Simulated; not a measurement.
# PbCu6O8, a composed functional: a self-consistent calculation at fixed positions

Program: an electronic-structure code (development build), plane waves with its own PAW datasets. The cell matches entry 9007698 of the Crystallography Open Database, at 1.043 times its volume per atom.

## Input

Lengths are in Å, energies in eV and positions fractional. Keys for the starting density, mixing and convergence are left out.

```yaml
crystal:
  lattice:
    - [0.0, 4.37299804, 4.37299804]
    - [4.37299804, 0.0, 4.37299804]
    - [4.37299804, 4.37299804, 0.0]
  atoms:
    - { symbol: Pb, position: [0.0, 0.0, 0.0] }
    - { symbol: Cu, position: [0.5, 0.0, 0.0] }
    - { symbol: Cu, position: [0.5, 0.0, 0.5] }
    - { symbol: Cu, position: [0.0, 0.5, 0.5] }
    - { symbol: Cu, position: [0.0, 0.5, 0.0] }
    - { symbol: Cu, position: [0.5, 0.5, 0.0] }
    - { symbol: Cu, position: [0.0, 0.0, 0.5] }
    - { symbol: O, position: [0.25, 0.25, 0.25] }
    - { symbol: O, position: [0.75, 0.75, 0.75] }
    - { symbol: O, position: [0.748, 0.252, 0.252] }
    - { symbol: O, position: [0.252, 0.748, 0.252] }
    - { symbol: O, position: [0.252, 0.748, 0.748] }
    - { symbol: O, position: [0.748, 0.252, 0.748] }
    - { symbol: O, position: [0.252, 0.252, 0.748] }
    - { symbol: O, position: [0.748, 0.748, 0.252] }
kpoints:
  mp_grid: { grid: [4, 4, 4], shift: [0.0, 0.0, 0.0] }
magnetization:
  spin_polarized: false
scf:
  occupations: { method: fermi_dirac }
  lower_state_search: "off"
hamiltonian:
  pseudopotentials: { kind: paw }
  xc: { exchange: r2scan, correlation: pbe }
basis:
  ecutwfc: 500
```

## Result

- Free energy: -56238.7553 eV per cell, -3749.2504 eV per atom (its zero depends on the PAW datasets)
- Energy extrapolated to zero smearing: -56238.6033 eV per cell
- Valence electrons: 176
- k-points at the start of the run: 8
- Spin: not polarised

Electrons near each atom are the smooth valence density's integral over a sphere (radii in Å: Pb 1.40, Cu 1.40, O 0.95). The spheres may overlap, only waves up to 11 Å⁻¹ are summed, and the values aren't ionic charges.

| Atom | Electrons |
|---|---|
| Pb 1 | 12.18 |
| Cu 2 | 18.34 |
| Cu 3 | 18.34 |
| Cu 4 | 18.34 |
| Cu 5 | 18.34 |
| Cu 6 | 18.34 |
| Cu 7 | 18.34 |
| O 8 | 5.66 |
| O 9 | 5.66 |
| O 10 | 5.67 |
| O 11 | 5.67 |
| O 12 | 5.67 |
| O 13 | 5.67 |
| O 14 | 5.67 |
| O 15 | 5.67 |

Long-wave Fourier components of the smooth valence density, as its integral over the cell times exp(-iG·r), in electrons:

| h k l | d, Å | Re | Im |
|---|---|---|---|
| 0 0 1 | 5.050 | 10.2 | 0.00 |
| 0 1 0 | 5.050 | 10.2 | 0.00 |
| 1 0 0 | 5.050 | 10.2 | 0.00 |
| 1 1 1 | 5.050 | 10.2 | 0.00 |
| 0 1 1 | 4.373 | -22.8 | 0.00 |
| 1 0 1 | 4.373 | -22.8 | 0.00 |
| 1 1 0 | 4.373 | -22.8 | 0.00 |
| 0 1 -1 | 3.092 | -21.6 | 0.00 |
| 1 0 -1 | 3.092 | -21.6 | 0.00 |
| 1 1 2 | 3.092 | -21.6 | 0.00 |
| 1 2 1 | 3.092 | -21.6 | 0.00 |
| 1 -1 0 | 3.092 | -21.6 | 0.00 |
| 2 1 1 | 3.092 | -21.6 | 0.00 |
| 0 1 2 | 2.637 | 6.55 | 0.00 |

This state isn't known to be the ground state.
